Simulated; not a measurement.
# Te2Ni2Lu6Ag, r2SCAN: a self-consistent calculation at fixed positions

Program: an electronic-structure code (development build), plane waves with its own PAW datasets. The cell is a crystal's, with a point defect. It was generated, and needn't be a real material.

## Input

Lengths are in Å, energies in eV and positions fractional. Keys for the starting density, mixing and convergence are left out.

```yaml
crystal:
  lattice:
    - [-1.906519, 7.533845, 4.68246]
    - [3.811279, -0.000201, -0.000392]
    - [1.905723, 7.532465, -4.680564]
  atoms:
    - { symbol: Te, position: [0.345721, 0.331396, 0.649445] }
    - { symbol: Ni, position: [0.306718, 0.048913, 0.169121] }
    - { symbol: Ni, position: [0.827791, 0.068852, 0.694771] }
    - { symbol: Te, position: [0.726237, 0.238347, 0.28218] }
    - { symbol: Lu, position: [0.099916, 0.740315, 0.619734] }
    - { symbol: Lu, position: [0.372346, 0.739649, 0.920784] }
    - { symbol: Lu, position: [0.989171, 0.995883, 0.01169] }
    - { symbol: Lu, position: [0.709224, 0.570278, 0.559456] }
    - { symbol: Ag, position: [0.4395, 0.574371, 0.2997] }
    - { symbol: Lu, position: [0.685988, 0.360027, 0.950559] }
    - { symbol: Lu, position: [0.054928, 0.352913, 0.306591] }
kpoints:
  mp_grid: { grid: [3, 5, 3], shift: [0.5, 0.0, 0.5] }
magnetization:
  spin_polarized: false
scf:
  occupations: { method: gaussian, width: 0.1853 }
  lower_state_search: "off"
hamiltonian:
  pseudopotentials: { kind: paw }
  xc: r2scan
basis:
  ecutwfc: 500
```

## Result

- Free energy: -121752.7939 eV per cell, -11068.4358 eV per atom (its zero depends on the PAW datasets)
- Energy extrapolated to zero smearing: -121752.7429 eV per cell
- Valence electrons: 237
- k-points at the start of the run: 23
- Spin: not polarised

Electrons near each atom are the smooth valence density's integral over a sphere (radii in Å: Te 1.40, Ni 1.38, Lu 1.40, Ag 1.40). The spheres may overlap, only waves up to 11 Å⁻¹ are summed, and the values aren't ionic charges.

| Atom | Electrons |
|---|---|
| Te 1 | 14.34 |
| Ni 2 | 17.56 |
| Ni 3 | 17.64 |
| Te 4 | 14.28 |
| Lu 5 | 22.78 |
| Lu 6 | 22.81 |
| Lu 7 | 22.75 |
| Lu 8 | 22.92 |
| Ag 9 | 18.03 |
| Lu 10 | 22.82 |
| Lu 11 | 22.86 |

Long-wave Fourier components of the smooth valence density, as its integral over the cell times exp(-iG·r), in electrons:

| h k l | d, Å | Re | Im |
|---|---|---|---|
| 1 0 0 | 7.953 | 8.02 | 2.12 |
| 0 0 1 | 7.951 | 4.64 | 0.84 |
| 1 0 1 | 7.533 | -26.6 | -5.82 |
| 1 0 -1 | 4.681 | 5.62 | -9.99 |
| 2 0 1 | 4.426 | 5.10 | 2.11 |
| 1 0 2 | 4.425 | -5.83 | -1.31 |
| 2 0 0 | 3.977 | -15.2 | 7.62 |
| 0 0 2 | 3.976 | 0.98 | -15.6 |
| 2 0 2 | 3.767 | -3.16 | 4.91 |
| 1 -1 0 | 3.695 | 1.44 | -4.19 |
| 0 1 1 | 3.695 | 6.74 | -1.72 |
| 1 -1 -1 | 3.530 | -22.6 | -2.91 |
| 0 1 0 | 3.530 | -13.5 | -7.78 |
| 2 -1 0 | 3.197 | 13.3 | 10.9 |

This state isn't known to be the ground state.
